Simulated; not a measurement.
# O7In2Ge2, r2SCAN: a self-consistent calculation at fixed positions

Program: an electronic-structure code (development build), plane waves with its own PAW datasets. The cell is strained, with displaced atoms. It was generated, and needn't be a real material.

## Input

Lengths are in Å, energies in eV and positions fractional. Keys for the starting density, mixing and convergence are left out.

```yaml
crystal:
  lattice:
    - [-3.257142, -0.082178, 4.515755]
    - [0.959355, -4.900751, 0.052912]
    - [3.125332, -0.041909, 4.416142]
  atoms:
    - { symbol: O, position: [0.001567, 0.994384, 0.007437] }
    - { symbol: O, position: [0.59144, 0.784189, 0.401122] }
    - { symbol: O, position: [0.418085, 0.20571, 0.590823] }
    - { symbol: O, position: [0.920435, 0.28167, 0.400516] }
    - { symbol: O, position: [0.403891, 0.704613, 0.932078] }
    - { symbol: O, position: [0.056872, 0.723232, 0.612647] }
    - { symbol: O, position: [0.598821, 0.323423, 0.069197] }
    - { symbol: In, position: [0.308171, 0.526386, 0.2952] }
    - { symbol: In, position: [0.695628, 0.496527, 0.686433] }
    - { symbol: Ge, position: [0.760812, 0.100607, 0.244251] }
    - { symbol: Ge, position: [0.229096, 0.903587, 0.785193] }
kpoints:
  mp_grid: { grid: [4, 4, 4], shift: [0.5, 0.5, 0.0] }
magnetization:
  spin_polarized: false
scf:
  occupations: { method: fermi_dirac, width: 0.0447 }
  lower_state_search: "off"
hamiltonian:
  pseudopotentials: { kind: paw }
  xc: r2scan
basis:
  ecutwfc: 500
```

## Result

- Free energy: -23810.2225 eV per cell, -2164.5657 eV per atom (its zero depends on the PAW datasets)
- Energy extrapolated to zero smearing: -23810.2225 eV per cell
- Valence electrons: 96
- k-points at the start of the run: 32
- Spin: not polarised

Electrons near each atom are the smooth valence density's integral over a sphere (radii in Å: O 0.95, In 1.40, Ge 1.40). The spheres may overlap, only waves up to 11 Å⁻¹ are summed, and the values aren't ionic charges.

| Atom | Electrons |
|---|---|
| O 1 | 6.08 |
| O 2 | 5.84 |
| O 3 | 5.79 |
| O 4 | 5.85 |
| O 5 | 5.90 |
| O 6 | 5.77 |
| O 7 | 5.81 |
| In 8 | 11.66 |
| In 9 | 11.67 |
| Ge 10 | 15.18 |
| Ge 11 | 15.52 |

Long-wave Fourier components of the smooth valence density, as its integral over the cell times exp(-iG·r), in electrons:

| h k l | d, Å | Re | Im |
|---|---|---|---|
| 1 0 0 | 5.217 | -7.75 | 1.20 |
| 0 0 1 | 5.047 | -6.12 | -0.82 |
| 0 1 0 | 4.905 | 1.05 | 1.85 |
| 1 0 1 | 4.463 | 13.4 | -2.45 |
| 0 1 1 | 3.851 | -5.88 | 2.05 |
| 1 -1 0 | 3.851 | -6.05 | -1.36 |
| 1 1 0 | 3.349 | 28.5 | -0.91 |
| 1 1 1 | 3.347 | 36.5 | -2.64 |
| 0 1 -1 | 3.258 | 22.6 | 1.04 |
| 1 -1 1 | 3.257 | 39.5 | 0.19 |
| 1 0 -1 | 3.134 | -12.9 | -4.43 |
| 1 -1 -1 | 2.898 | -32.7 | -1.72 |
| 2 0 1 | 2.725 | 8.92 | 0.34 |
| 1 0 2 | 2.652 | 9.47 | 0.23 |

This state isn't known to be the ground state.
